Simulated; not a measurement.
# Hg2La2Cs2Se6, a composed functional: a self-consistent calculation at fixed positions

Program: an electronic-structure code (development build), plane waves with its own PAW datasets. The cell is strained, with displaced atoms. It was generated, and needn't be a real material.

## Input

Lengths are in Å, energies in eV and positions fractional. Keys for the starting density, mixing and convergence are left out.

```yaml
crystal:
  lattice:
    - [4.496559, 0.003831, -0.006595]
    - [2.241433, -7.946275, -0.20389]
    - [0.017093, -0.290923, -11.606408]
  atoms:
    - { symbol: Hg, position: [0.506443, 0.06483, 0.737584] }
    - { symbol: Hg, position: [0.593549, 0.878488, 0.241428] }
    - { symbol: La, position: [0.924838, 0.990828, 0.004003] }
    - { symbol: La, position: [0.973124, 0.026269, 0.47877] }
    - { symbol: Cs, position: [0.709436, 0.493134, 0.727204] }
    - { symbol: Cs, position: [0.300478, 0.492762, 0.257693] }
    - { symbol: Se, position: [0.322498, 0.242428, 0.982328] }
    - { symbol: Se, position: [0.66737, 0.742779, 0.458557] }
    - { symbol: Se, position: [0.59055, 0.741324, 0.042705] }
    - { symbol: Se, position: [0.403504, 0.239384, 0.573792] }
    - { symbol: Se, position: [0.111276, 0.883488, 0.739227] }
    - { symbol: Se, position: [0.886121, 0.141483, 0.264572] }
kpoints:
  mp_grid: { grid: [4, 3, 2], shift: [0.0, 0.5, 0.5] }
magnetization:
  spin_polarized: false
scf:
  occupations: { method: cold, width: 0.0342 }
  lower_state_search: "off"
hamiltonian:
  pseudopotentials: { kind: paw }
  xc: { exchange: r2scan, correlation: pbe }
basis:
  ecutwfc: 500
```

## Result

- Free energy: -84433.0265 eV per cell, -7036.0855 eV per atom (its zero depends on the PAW datasets)
- Energy extrapolated to zero smearing: -84433.0265 eV per cell
- Valence electrons: 176
- k-points at the start of the run: 12
- Spin: not polarised

Electrons near each atom are the smooth valence density's integral over a sphere (radii in Å: Hg 1.40, La 1.40, Cs 1.40, Se 1.40). The spheres may overlap, only waves up to 11 Å⁻¹ are summed, and the values aren't ionic charges.

| Atom | Electrons |
|---|---|
| Hg 1 | 18.72 |
| Hg 2 | 18.53 |
| La 3 | 8.10 |
| La 4 | 8.20 |
| Cs 5 | 6.70 |
| Cs 6 | 6.70 |
| Se 7 | 15.00 |
| Se 8 | 15.01 |
| Se 9 | 15.06 |
| Se 10 | 15.33 |
| Se 11 | 15.08 |
| Se 12 | 15.15 |

Long-wave Fourier components of the smooth valence density, as its integral over the cell times exp(-iG·r), in electrons:

| h k l | d, Å | Re | Im |
|---|---|---|---|
| 0 0 1 | 11.595 | -2.86 | -1.10 |
| 0 1 0 | 7.941 | 54.6 | 2.11 |
| 0 1 1 | 6.711 | 12.9 | 6.69 |
| 0 1 -1 | 6.403 | -14.9 | -2.95 |
| 0 0 2 | 5.798 | -12.0 | -11.9 |
| 0 1 2 | 4.799 | -24.8 | -3.03 |
| 0 1 -2 | 4.574 | -16.8 | -0.20 |
| 1 0 0 | 4.329 | -34.0 | 12.7 |
| 1 1 0 | 4.324 | -26.7 | 2.59 |
| 1 1 1 | 4.074 | -15.6 | -4.92 |
| 1 0 -1 | 4.070 | -26.8 | -3.86 |
| 1 0 1 | 4.041 | 23.1 | -11.4 |
| 1 1 -1 | 4.030 | 9.46 | -5.45 |
| 0 2 0 | 3.970 | -20.6 | -1.67 |

This state isn't known to be the ground state.
